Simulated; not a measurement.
# Ir8Sn10V4, r2SCAN: a self-consistent calculation at fixed positions

Program: an electronic-structure code (development build), plane waves with its own PAW datasets. The cell is a known structure type with other elements put in, then strained and with its atoms displaced. It was generated, and needn't be a real material.

## Input

Lengths are in Å, energies in eV and positions fractional. Keys for the starting density, mixing and convergence are left out.

```yaml
crystal:
  lattice:
    - [-0.015163, 8.230085, -0.205021]
    - [4.227312, -0.007581, 0.108661]
    - [1.802434, 2.343761, -11.926962]
  atoms:
    - { symbol: Ir, position: [0.217339, 0.449344, 0.119353], spin: 1.0 }
    - { symbol: Ir, position: [0.722717, 0.441207, 0.112027], spin: -1.0 }
    - { symbol: Sn, position: [0.080199, 0.144301, 0.704291] }
    - { symbol: Sn, position: [0.580641, 0.149581, 0.702727] }
    - { symbol: Ir, position: [0.263409, 0.561014, 0.919432], spin: 1.0 }
    - { symbol: Ir, position: [0.76259, 0.535004, 0.921647], spin: 1.0 }
    - { symbol: V, position: [0.34205, 0.684668, 0.639457], spin: 2.0 }
    - { symbol: V, position: [0.842556, 0.682607, 0.636209], spin: 2.0 }
    - { symbol: V, position: [0.009745, 0.99864, 0.998258], spin: -2.0 }
    - { symbol: V, position: [0.489665, 0.993314, 0.998341], spin: 2.0 }
    - { symbol: Sn, position: [0.157121, 0.808027, 0.422595] }
    - { symbol: Sn, position: [0.65508, 0.788738, 0.412039] }
    - { symbol: Sn, position: [0.398515, 0.294829, 0.422326] }
    - { symbol: Sn, position: [0.885967, 0.289041, 0.421403] }
    - { symbol: Sn, position: [0.195432, 0.879003, 0.200385] }
    - { symbol: Sn, position: [0.69349, 0.902255, 0.200611] }
    - { symbol: Sn, position: [0.453144, 0.401319, 0.196021] }
    - { symbol: Sn, position: [0.947875, 0.387917, 0.192083] }
    - { symbol: Ir, position: [0.056375, 0.577671, 0.807791], spin: -1.0 }
    - { symbol: Ir, position: [0.559729, 0.609176, 0.80278], spin: -1.0 }
    - { symbol: Ir, position: [0.290108, 0.106404, 0.801358], spin: -1.0 }
    - { symbol: Ir, position: [0.806815, 0.096808, 0.806169], spin: -1.0 }
kpoints:
  mp_grid: { grid: [3, 4, 2], shift: [0.5, 0.5, 0.0] }
magnetization:
  spin_polarized: true
scf:
  occupations: { method: fermi_dirac }
hamiltonian:
  pseudopotentials: { kind: paw }
  xc: r2scan
basis:
  ecutwfc: 500
```

## Result

- Free energy: -167626.8358 eV per cell, -7619.4016 eV per atom (its zero depends on the PAW datasets)
- Energy extrapolated to zero smearing: -167626.6006 eV per cell
- Valence electrons: 328
- k-points at the start of the run: 12
- Spin: collinear

Electrons near each atom are the smooth valence density's integral over a sphere (radii in Å: Ir 1.40, Sn 1.40, V 1.40). The spheres may overlap, only waves up to 11 Å⁻¹ are summed, and the values aren't ionic charges. The spin moments are the program's own, from other spheres that don't overlap.

| Atom | Electrons | Spin moment, μB |
|---|---|---|
| Ir 1 | 17.17 | -0.01 |
| Ir 2 | 17.18 | -0.02 |
| Sn 3 | 13.18 | -0.02 |
| Sn 4 | 12.92 | -0.02 |
| Ir 5 | 16.40 | 0.02 |
| Ir 6 | 16.50 | 0.03 |
| V 7 | 11.85 | 2.48 |
| V 8 | 11.82 | 2.44 |
| V 9 | 11.75 | -2.58 |
| V 10 | 11.72 | 2.64 |
| Sn 11 | 12.36 | -0.02 |
| Sn 12 | 12.45 | -0.02 |
| Sn 13 | 12.37 | -0.02 |
| Sn 14 | 12.35 | -0.01 |
| Sn 15 | 13.06 | 0.00 |
| Sn 16 | 12.96 | -0.01 |
| Sn 17 | 13.07 | -0.01 |
| Sn 18 | 13.17 | 0.00 |
| Ir 19 | 16.48 | -0.03 |
| Ir 20 | 16.41 | 0.12 |
| Ir 21 | 16.49 | 0.07 |
| Ir 22 | 16.44 | 0.00 |

Long-wave Fourier components of the smooth valence density, as its integral over the cell times exp(-iG·r), in electrons:

| h k l | d, Å | Re | Im |
|---|---|---|---|
| 0 0 1 | 11.907 | 46.9 | 24.1 |
| 1 0 0 | 8.037 | 1.14 | -0.57 |
| 1 0 1 | 7.452 | 3.38 | 1.02 |
| 1 0 -1 | 6.079 | 0.56 | -2.74 |
| 0 0 2 | 5.954 | -39.1 | 8.67 |
| 1 0 2 | 5.373 | -0.61 | 0.23 |
| 1 0 -2 | 4.354 | 1.01 | 0.01 |
| 0 1 0 | 4.195 | -24.3 | 0.33 |
| 0 1 1 | 4.122 | -24.8 | 2.80 |
| 2 0 1 | 4.085 | -18.9 | -4.53 |
| 2 0 0 | 4.019 | -29.8 | -6.78 |
| 0 0 3 | 3.969 | -38.3 | -41.4 |
| 1 0 3 | 3.911 | -3.14 | 1.82 |
| 0 1 -1 | 3.810 | -12.4 | -15.4 |

This state isn't known to be the ground state.
